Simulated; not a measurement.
# H7K4, PBE: a self-consistent calculation at fixed positions

Program: an electronic-structure code (development build), plane waves with its own PAW datasets. The cell is a crystal's, with a point defect. It was generated, and needn't be a real material.

## Input

Lengths are in Å, energies in eV and positions fractional. Keys for the starting density, mixing and convergence are left out.

```yaml
crystal:
  lattice:
    - [-2.872243, 5.776948, 3.040024]
    - [2.87111, -2.732881, 5.767729]
    - [2.885322, 2.865429, 0.059168]
  atoms:
    - { symbol: H, position: [0.132214, 0.190756, 0.431226] }
    - { symbol: H, position: [0.122214, 0.688792, 0.926902] }
    - { symbol: H, position: [0.627897, 0.927389, 0.233512] }
    - { symbol: H, position: [0.622458, 0.447884, 0.646797] }
    - { symbol: H, position: [0.383366, 0.583014, 0.320645] }
    - { symbol: H, position: [0.375994, 0.059619, 0.855537] }
    - { symbol: H, position: [0.847794, 0.281216, 0.08016] }
    - { symbol: K, position: [0.999551, 0.993926, 0.986512] }
    - { symbol: K, position: [0.041071, 0.524466, 0.468707] }
    - { symbol: K, position: [0.498166, 0.778478, 0.79397] }
    - { symbol: K, position: [0.493179, 0.273311, 0.232671] }
kpoints:
  mp_grid: { grid: [3, 3, 5], shift: [0.5, 0.0, 0.0] }
magnetization:
  spin_polarized: false
scf:
  occupations: { method: fermi_dirac }
  lower_state_search: "off"
hamiltonian:
  pseudopotentials: { kind: paw }
  xc: pbe
total_charge: 1
basis:
  ecutwfc: 420
```

## Result

- Free energy: -6256.6437 eV per cell, -568.7858 eV per atom (its zero depends on the PAW datasets)
- Energy extrapolated to zero smearing: -6256.4992 eV per cell
- Valence electrons: 42
- k-points at the start of the run: 23
- Spin: not polarised

Electrons near each atom are the smooth valence density's integral over a sphere (radii in Å: H 0.66, K 1.40). The spheres may overlap, only waves up to 11 Å⁻¹ are summed, and the values aren't ionic charges.

| Atom | Electrons |
|---|---|
| H 1 | 0.54 |
| H 2 | 0.57 |
| H 3 | 0.54 |
| H 4 | 0.52 |
| H 5 | 0.54 |
| H 6 | 0.53 |
| H 7 | 0.50 |
| K 8 | 7.87 |
| K 9 | 7.87 |
| K 10 | 7.90 |
| K 11 | 7.89 |

Long-wave Fourier components of the smooth valence density, as its integral over the cell times exp(-iG·r), in electrons:

| h k l | d, Å | Re | Im |
|---|---|---|---|
| 0 1 0 | 6.922 | 0.13 | 0.69 |
| 1 0 0 | 6.751 | -1.19 | -3.00 |
| 1 -1 0 | 5.226 | -0.85 | 0.93 |
| 1 1 0 | 4.517 | 0.73 | 2.09 |
| 1 0 1 | 3.904 | -1.35 | 1.30 |
| 0 0 1 | 3.881 | 2.94 | -1.57 |
| 0 1 1 | 3.490 | 1.28 | 3.96 |
| 0 2 0 | 3.461 | 0.51 | 1.32 |
| 1 -1 1 | 3.421 | 0.72 | -1.25 |
| 1 1 1 | 3.380 | 21.5 | -1.88 |
| 2 0 0 | 3.376 | 21.4 | -3.07 |
| 0 1 -1 | 3.289 | 21.9 | -2.07 |
| 1 -2 0 | 3.279 | 21.1 | 4.55 |
| 2 -1 0 | 3.223 | -0.71 | 1.26 |

This state isn't known to be the ground state.
